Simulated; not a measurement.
# Ru2F4, revPBE +U with spin-orbit coupling: a self-consistent calculation at fixed positions

Program: an electronic-structure code (development build), plane waves with its own PAW datasets. The cell is a known structure type with other elements put in, at an estimated volume. It was generated, and needn't be a real material.

## Input

Lengths are in Å, energies in eV and positions fractional. Keys for the starting density, mixing and convergence are left out.

```yaml
crystal:
  lattice:
    - [4.71047, 0.0, 0.0]
    - [0.0, 4.656084, 0.0]
    - [0.0, 0.0, 3.247825]
  atoms:
    - { symbol: Ru, position: [0.0, 0.0, 0.0], spin: 2, spin_axis: [0.0, 0.0, 1.0] }
    - { symbol: Ru, position: [0.5, 0.5, 0.5], spin: 2, spin_axis: [0.0, 0.0, 1.0] }
    - { symbol: F, position: [0.3101, 0.3005, 0.0] }
    - { symbol: F, position: [0.6899, 0.6995, 0.0] }
    - { symbol: F, position: [0.8101, 0.1995, 0.5] }
    - { symbol: F, position: [0.1899, 0.8005, 0.5] }
kpoints:
  mp_grid: { grid: [4, 4, 6], shift: [0.0, 0.0, 0.0] }
magnetization:
  noncollinear: true
  spin_orbit: true
scf:
  occupations: { method: fermi_dirac }
hamiltonian:
  pseudopotentials: { kind: paw_fr }
  xc: revpbe
  hubbard:
    projectors: all-electron-ortho-atomic
    sites: [{ species: Ru, l: d, u_eff: 1.71 }]
basis:
  ecutwfc: 420
```

## Result

- Free energy: -15003.0520 eV per cell, -2500.5087 eV per atom (its zero depends on the PAW datasets)
- Energy extrapolated to zero smearing: -15003.0516 eV per cell
- Valence electrons: 60
- k-points at the start of the run: 36
- Spin: spinor wavefunctions, with every site's spin moment under 0.01 μB

Electrons near each atom are the smooth valence density's integral over a sphere (radii in Å: Ru 1.40, F 0.96). The spheres may overlap, only waves up to 11 Å⁻¹ are summed, and the values aren't ionic charges.

| Atom | Electrons |
|---|---|
| Ru 1 | 15.28 |
| Ru 2 | 15.28 |
| F 3 | 6.78 |
| F 4 | 6.78 |
| F 5 | 6.78 |
| F 6 | 6.78 |

Eigenvalues of the Hubbard occupation matrices (spin and orbital together):

- Ru 1 4d: 0.20 0.20 0.22 0.22 0.98 0.98 0.98 0.98 1.00 1.00
- Ru 2 4d: 0.20 0.20 0.22 0.22 0.98 0.98 0.98 0.98 1.00 1.00

Long-wave Fourier components of the smooth valence density, as its integral over the cell times exp(-iG·r), in electrons:

| h k l | d, Å | Re | Im |
|---|---|---|---|
| 1 1 0 | 3.311 | 23.4 | 0.00 |
| 1 -1 0 | 3.311 | 23.4 | 0.00 |
| 1 0 1 | 2.674 | 9.88 | 0.00 |
| 1 0 -1 | 2.674 | 9.88 | 0.00 |
| 0 1 1 | 2.664 | 11.0 | 0.00 |
| 0 1 -1 | 2.664 | 11.0 | 0.00 |
| 2 0 0 | 2.355 | 1.51 | 0.00 |
| 1 1 1 | 2.319 | -16.1 | 0.00 |
| 1 1 -1 | 2.319 | -16.1 | 0.00 |
| 1 -1 1 | 2.319 | 16.1 | 0.00 |
| 1 -1 -1 | 2.319 | 16.1 | 0.00 |
| 2 1 0 | 2.102 | 10.8 | 0.00 |
| 2 -1 0 | 2.102 | -10.8 | 0.00 |
| 1 2 0 | 2.087 | 9.12 | 0.00 |

This state isn't known to be the ground state.
